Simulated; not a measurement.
# RbZn4Al3, HSE06: a self-consistent calculation at fixed positions

Program: an electronic-structure code (development build), plane waves with its own PAW datasets. The cell is a known structure type with other elements put in, at an estimated volume. It was generated, and needn't be a real material.

## Input

Lengths are in Å, energies in eV and positions fractional. Keys for the starting density, mixing and convergence are left out.

```yaml
crystal:
  lattice:
    - [3.966641, 0.0, 0.0]
    - [0.0, 3.966641, 0.0]
    - [0.0, 0.0, 9.84671]
  atoms:
    - { symbol: Rb, position: [0.0, 0.0, 0.5] }
    - { symbol: Zn, position: [0.0, 0.5, 0.15912] }
    - { symbol: Zn, position: [0.5, 0.0, 0.15912] }
    - { symbol: Zn, position: [0.0, 0.5, 0.84088] }
    - { symbol: Zn, position: [0.5, 0.0, 0.84088] }
    - { symbol: Al, position: [0.5, 0.5, 0.29233] }
    - { symbol: Al, position: [0.5, 0.5, 0.70767] }
    - { symbol: Al, position: [0.0, 0.0, 0.0] }
kpoints:
  mp_grid: { grid: [3, 3, 1], shift: [0, 0, 0] }
magnetization:
  spin_polarized: false
scf:
  occupations: { method: fermi_dirac, width: 0.0407 }
hamiltonian:
  pseudopotentials: { kind: paw }
  xc: hse06
basis:
  ecutwfc: 420
```

## Result

The hybrid ran on the mesh above. Its free energy and density were then corrected to a 5×5×2 mesh, by adding the change that a PBE run showed between the two meshes.

- Free energy: -18156.0240 eV per cell, -2269.5030 eV per atom (its zero depends on the PAW datasets)
- Valence electrons: 66
- k-points at the start of the run: 3
- Spin: not polarised

Electrons near each atom are the smooth valence density's integral over a sphere (radii in Å: Rb 1.40, Zn 1.40, Al 1.40). The spheres may overlap, only waves up to 11 Å⁻¹ are summed, and the values aren't ionic charges.

| Atom | Electrons |
|---|---|
| Rb 1 | 7.49 |
| Zn 2 | 11.52 |
| Zn 3 | 11.52 |
| Zn 4 | 11.52 |
| Zn 5 | 11.52 |
| Al 6 | 2.24 |
| Al 7 | 2.24 |
| Al 8 | 2.44 |

Long-wave Fourier components of the smooth valence density, as its integral over the cell times exp(-iG·r), in electrons:

| h k l | d, Å | Re | Im |
|---|---|---|---|
| 0 0 1 | 9.847 | 18.0 | 0.00 |
| 0 0 2 | 4.923 | -12.0 | 0.00 |
| 0 1 0 | 3.967 | 4.36 | 0.00 |
| 1 0 0 | 3.967 | 4.36 | 0.00 |
| 0 1 1 | 3.679 | -3.75 | 0.00 |
| 0 1 -1 | 3.679 | -3.75 | 0.00 |
| 1 0 1 | 3.679 | -3.75 | 0.00 |
| 1 0 -1 | 3.679 | -3.75 | 0.00 |
| 0 0 3 | 3.282 | -37.9 | 0.00 |
| 0 1 2 | 3.089 | 5.77 | 0.00 |
| 0 1 -2 | 3.089 | 5.77 | 0.00 |
| 1 0 2 | 3.089 | 5.77 | 0.00 |
| 1 0 -2 | 3.089 | 5.77 | 0.00 |
| 1 1 0 | 2.805 | -27.6 | 0.00 |

This state isn't known to be the ground state.
